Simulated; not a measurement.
# GaHSnSr, r2SCAN: a self-consistent calculation at fixed positions

Program: an electronic-structure code (development build), plane waves with its own PAW datasets. The cell is a known structure type with other elements put in, at an estimated volume. It was generated, and needn't be a real material.

## Input

Lengths are in Å, energies in eV and positions fractional. Keys for the starting density, mixing and convergence are left out.

```yaml
crystal:
  lattice:
    - [4.532441, 0.0, 0.0]
    - [-2.266221, 3.92521, 0.0]
    - [0.0, 0.0, 5.356028]
  atoms:
    - { symbol: Ga, position: [0.6667, 0.3333, 0.5877] }
    - { symbol: H, position: [0.6667, 0.3333, 0.9092] }
    - { symbol: Sn, position: [0.3333, 0.6667, 0.4594] }
    - { symbol: Sr, position: [0.0, 0.0, 0.0] }
kpoints:
  mp_grid: { grid: [5, 5, 4], shift: [0.0, 0.0, 0.5] }
magnetization:
  spin_polarized: false
scf:
  occupations: { method: fermi_dirac }
  lower_state_search: "off"
hamiltonian:
  pseudopotentials: { kind: paw }
  xc: r2scan
basis:
  ecutwfc: 500
```

## Result

- Free energy: -13402.0909 eV per cell, -3350.5227 eV per atom (its zero depends on the PAW datasets)
- Energy extrapolated to zero smearing: -13402.0898 eV per cell
- Valence electrons: 38
- k-points at the start of the run: 30
- Spin: not polarised

Electrons near each atom are the smooth valence density's integral over a sphere (radii in Å: Ga 1.40, H 0.66, Sn 1.40, Sr 1.40). The spheres may overlap, only waves up to 11 Å⁻¹ are summed, and the values aren't ionic charges.

| Atom | Electrons |
|---|---|
| Ga 1 | 12.08 |
| H 2 | 0.67 |
| Sn 3 | 12.36 |
| Sr 4 | 7.93 |

Long-wave Fourier components of the smooth valence density, as its integral over the cell times exp(-iG·r), in electrons:

| h k l | d, Å | Re | Im |
|---|---|---|---|
| 0 0 1 | 5.356 | -12.8 | 3.51 |
| 1 0 0 | 3.925 | -4.67 | 0.97 |
| 0 1 0 | 3.925 | -4.67 | -0.97 |
| 1 -1 0 | 3.925 | -4.68 | -0.97 |
| 1 0 1 | 3.166 | 6.17 | -0.74 |
| 1 0 -1 | 3.166 | 19.2 | 2.34 |
| 0 1 1 | 3.166 | 19.2 | -2.34 |
| 0 1 -1 | 3.166 | 6.17 | 0.74 |
| 1 -1 1 | 3.166 | 19.2 | -2.34 |
| 1 -1 -1 | 3.166 | 6.18 | 0.74 |
| 0 0 2 | 2.678 | 14.5 | -3.46 |
| 1 1 0 | 2.266 | 17.2 | 0.00 |
| 1 -2 0 | 2.266 | 17.2 | 0.00 |
| 2 -1 0 | 2.266 | 17.2 | 0.00 |

This state isn't known to be the ground state.
